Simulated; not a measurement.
# Na4Al6Ge2, r2SCAN: a self-consistent calculation at fixed positions

Program: an electronic-structure code (development build), plane waves with its own PAW datasets. The cell is a known structure type with other elements put in, at an estimated volume. It was generated, and needn't be a real material.

## Input

Lengths are in Å, energies in eV and positions fractional. Keys for the starting density, mixing and convergence are left out.

```yaml
crystal:
  lattice:
    - [0.0, 6.611953, 0.0]
    - [5.760494, -3.305977, 0.0]
    - [0.0, 0.0, -5.224548]
  atoms:
    - { symbol: Na, position: [0.50742, 0.3352, 0.0] }
    - { symbol: Na, position: [0.49258, 0.6648, 0.5] }
    - { symbol: Na, position: [0.17222, 0.6648, 0.0] }
    - { symbol: Na, position: [0.82778, 0.3352, 0.5] }
    - { symbol: Al, position: [0.10277, 0.0, 0.10387] }
    - { symbol: Al, position: [0.89723, 0.0, 0.60387] }
    - { symbol: Al, position: [0.4304, 0.27192, 0.52397] }
    - { symbol: Al, position: [0.5696, 0.72808, 0.02397] }
    - { symbol: Al, position: [0.15848, 0.72808, 0.52397] }
    - { symbol: Al, position: [0.84152, 0.27192, 0.02397] }
    - { symbol: Ge, position: [0.16296, 0.0, 0.46359] }
    - { symbol: Ge, position: [0.83704, 0.0, 0.96359] }
kpoints:
  mp_grid: { grid: [3, 3, 4], shift: [0.0, 0.5, 0.0] }
magnetization:
  spin_polarized: false
scf:
  occupations: { method: gaussian, width: 0.0649 }
  lower_state_search: "off"
hamiltonian:
  pseudopotentials: { kind: paw }
  xc: r2scan
basis:
  ecutwfc: 500
```

## Result

- Free energy: -17766.3713 eV per cell, -1480.5309 eV per atom (its zero depends on the PAW datasets)
- Energy extrapolated to zero smearing: -17766.3676 eV per cell
- Valence electrons: 82
- k-points at the start of the run: 12
- Spin: not polarised

Electrons near each atom are the smooth valence density's integral over a sphere (radii in Å: Na 1.40, Al 1.40, Ge 1.40). The spheres may overlap, only waves up to 11 Å⁻¹ are summed, and the values aren't ionic charges.

| Atom | Electrons |
|---|---|
| Na 1 | 8.78 |
| Na 2 | 8.78 |
| Na 3 | 8.78 |
| Na 4 | 8.78 |
| Al 5 | 3.42 |
| Al 6 | 3.42 |
| Al 7 | 2.99 |
| Al 8 | 2.99 |
| Al 9 | 2.99 |
| Al 10 | 2.99 |
| Ge 11 | 14.71 |
| Ge 12 | 14.71 |

Long-wave Fourier components of the smooth valence density, as its integral over the cell times exp(-iG·r), in electrons:

| h k l | d, Å | Re | Im |
|---|---|---|---|
| 0 1 0 | 5.761 | 11.3 | 0.00 |
| 1 0 0 | 5.735 | 6.13 | 0.00 |
| 1 -1 0 | 5.735 | 6.13 | 0.00 |
| 1 0 1 | 3.862 | -4.69 | 8.08 |
| 1 0 -1 | 3.862 | 4.69 | 8.08 |
| 1 -1 1 | 3.862 | -4.69 | 8.08 |
| 1 -1 -1 | 3.862 | 4.69 | 8.08 |
| 1 1 0 | 3.321 | 27.5 | 0.00 |
| 1 -2 0 | 3.321 | 27.5 | 0.00 |
| 2 -1 0 | 3.306 | -23.4 | 0.00 |
| 0 2 0 | 2.880 | 6.35 | 0.00 |
| 2 0 0 | 2.867 | -2.70 | 0.00 |
| 2 -2 0 | 2.867 | -2.70 | 0.00 |
| 1 1 1 | 2.803 | -4.12 | 36.0 |

This state isn't known to be the ground state.
